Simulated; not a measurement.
# Pr4Hg4, PBE: a self-consistent calculation at fixed positions

Program: an electronic-structure code (development build), plane waves with its own PAW datasets. The cell is strained, with displaced atoms. It was generated, and needn't be a real material.

## Input

Lengths are in Å, energies in eV and positions fractional. Keys for the starting density, mixing and convergence are left out.

```yaml
crystal:
  lattice:
    - [7.413207, 0.046411, -0.187951]
    - [0.046411, 7.450862, 0.011473]
    - [-0.093976, 0.005736, 3.805579]
  atoms:
    - { symbol: Pr, position: [0.246623, 0.244784, 0.493452] }
    - { symbol: Pr, position: [0.264398, 0.75638, 0.480724] }
    - { symbol: Pr, position: [0.749629, 0.242609, 0.513965] }
    - { symbol: Pr, position: [0.739845, 0.7541, 0.495194] }
    - { symbol: Hg, position: [0.980409, 0.002125, 0.001748] }
    - { symbol: Hg, position: [0.01065, 0.514302, 0.959268] }
    - { symbol: Hg, position: [0.502909, 0.000327, 0.997841] }
    - { symbol: Hg, position: [0.504038, 0.507534, 0.002002] }
kpoints:
  mp_grid: { grid: [3, 3, 5], shift: [0.0, 0.0, 0.5] }
magnetization:
  spin_polarized: false
scf:
  occupations: { method: fermi_dirac, width: 0.1126 }
  lower_state_search: "off"
hamiltonian:
  pseudopotentials: { kind: paw }
  xc: pbe
basis:
  ecutwfc: 420
```

## Result

- Free energy: -82993.1333 eV per cell, -10374.1417 eV per atom (its zero depends on the PAW datasets)
- Energy extrapolated to zero smearing: -82991.9674 eV per cell
- Valence electrons: 132
- k-points at the start of the run: 23
- Spin: not polarised

Electrons near each atom are the smooth valence density's integral over a sphere (radii in Å: Pr 1.40, Hg 1.40). The spheres may overlap, only waves up to 11 Å⁻¹ are summed, and the values aren't ionic charges.

| Atom | Electrons |
|---|---|
| Pr 1 | 10.43 |
| Pr 2 | 10.45 |
| Pr 3 | 10.45 |
| Pr 4 | 10.47 |
| Hg 5 | 18.72 |
| Hg 6 | 18.68 |
| Hg 7 | 18.75 |
| Hg 8 | 18.71 |

Long-wave Fourier components of the smooth valence density, as its integral over the cell times exp(-iG·r), in electrons:

| h k l | d, Å | Re | Im |
|---|---|---|---|
| 0 1 0 | 7.450 | 1.71 | 2.25 |
| 1 0 0 | 7.406 | -1.67 | 1.86 |
| 1 1 0 | 5.286 | -0.01 | 1.96 |
| 1 -1 0 | 5.220 | -0.17 | 4.22 |
| 0 0 1 | 3.802 | 29.0 | 2.83 |
| 0 2 0 | 3.725 | 29.2 | -4.66 |
| 2 0 0 | 3.703 | 29.0 | 0.38 |
| 1 0 -1 | 3.453 | 1.55 | -2.07 |
| 0 1 1 | 3.391 | 0.54 | -1.64 |
| 0 1 -1 | 3.382 | -1.44 | 4.90 |
| 1 2 0 | 3.345 | 0.87 | -0.18 |
| 2 1 0 | 3.333 | -1.55 | 7.12 |
| 1 0 1 | 3.316 | -0.84 | 4.67 |
| 1 -2 0 | 3.311 | 0.31 | 2.86 |

This state isn't known to be the ground state.
